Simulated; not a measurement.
# BaSnAg2S4, BLYP with spin-orbit coupling: a self-consistent calculation at fixed positions

Program: an electronic-structure code (development build), plane waves with its own PAW datasets. The cell is strained, with displaced atoms. It was generated, and needn't be a real material.

## Input

Lengths are in Å, energies in eV and positions fractional. Keys for the starting density, mixing and convergence are left out.

```yaml
crystal:
  lattice:
    - [-3.619111, 4.075083, 3.460136]
    - [3.536516, -4.034402, 3.326075]
    - [3.607734, 4.024412, -3.41196]
  atoms:
    - { symbol: Ba, position: [0.000833, 0.004935, 0.002854] }
    - { symbol: Sn, position: [0.496694, 0.007187, 0.515369] }
    - { symbol: Ag, position: [0.195893, 0.491648, 0.697926] }
    - { symbol: Ag, position: [0.79487, 0.502033, 0.289065] }
    - { symbol: S, position: [0.532428, 0.402242, 0.527699] }
    - { symbol: S, position: [0.870692, 0.99874, 0.490866] }
    - { symbol: S, position: [0.471826, 0.003293, 0.860808] }
    - { symbol: S, position: [0.13717, 0.612179, 0.148898] }
kpoints:
  mp_grid: { grid: [4, 4, 4], shift: [0.5, 0.0, 0.0] }
magnetization:
  noncollinear: true
  spin_orbit: true
scf:
  occupations: { method: fermi_dirac }
hamiltonian:
  pseudopotentials: { kind: paw_fr }
  xc: blyp
basis:
  ecutwfc: 420
```

## Result

- Free energy: -30864.6292 eV per cell, -3858.0786 eV per atom (its zero depends on the PAW datasets)
- Energy extrapolated to zero smearing: -30864.6287 eV per cell
- Valence electrons: 86
- k-points at the start of the run: 32
- Spin: spinor wavefunctions, with every site's spin moment under 0.01 μB

Electrons near each atom are the smooth valence density's integral over a sphere (radii in Å: Ba 1.40, Sn 1.40, Ag 1.40, S 1.32). The spheres may overlap, only waves up to 11 Å⁻¹ are summed, and the values aren't ionic charges.

| Atom | Electrons |
|---|---|
| Ba 1 | 7.33 |
| Sn 2 | 12.55 |
| Ag 3 | 18.03 |
| Ag 4 | 18.05 |
| S 5 | 5.40 |
| S 6 | 5.39 |
| S 7 | 5.48 |
| S 8 | 5.43 |

Long-wave Fourier components of the smooth valence density, as the integral over the cell of the density times exp(-iG·r), in electrons:

| h k l | d, Å | Re | Im |
|---|---|---|---|
| 1 -1 0 | 5.364 | -16.4 | -0.88 |
| 0 0 1 | 5.350 | -17.4 | 0.95 |
| 1 0 0 | 5.231 | 2.54 | -0.01 |
| 0 1 -1 | 5.171 | 0.64 | -1.98 |
| 1 0 -1 | 4.979 | -12.7 | 1.74 |
| 0 1 0 | 4.861 | -13.1 | -1.06 |
| 1 -1 1 | 4.050 | -18.3 | -1.17 |
| 1 -1 -1 | 3.571 | 31.4 | 0.25 |
| 1 1 -1 | 3.392 | 30.4 | 0.81 |
| 2 -1 0 | 3.158 | 33.4 | 10.6 |
| 0 1 -2 | 3.126 | 33.7 | -8.27 |
| 1 0 1 | 3.122 | 32.1 | -7.75 |
| 1 -2 1 | 3.101 | 33.6 | -7.65 |
| 2 -1 -1 | 2.978 | 4.41 | -7.13 |

This state isn't known to be the ground state.
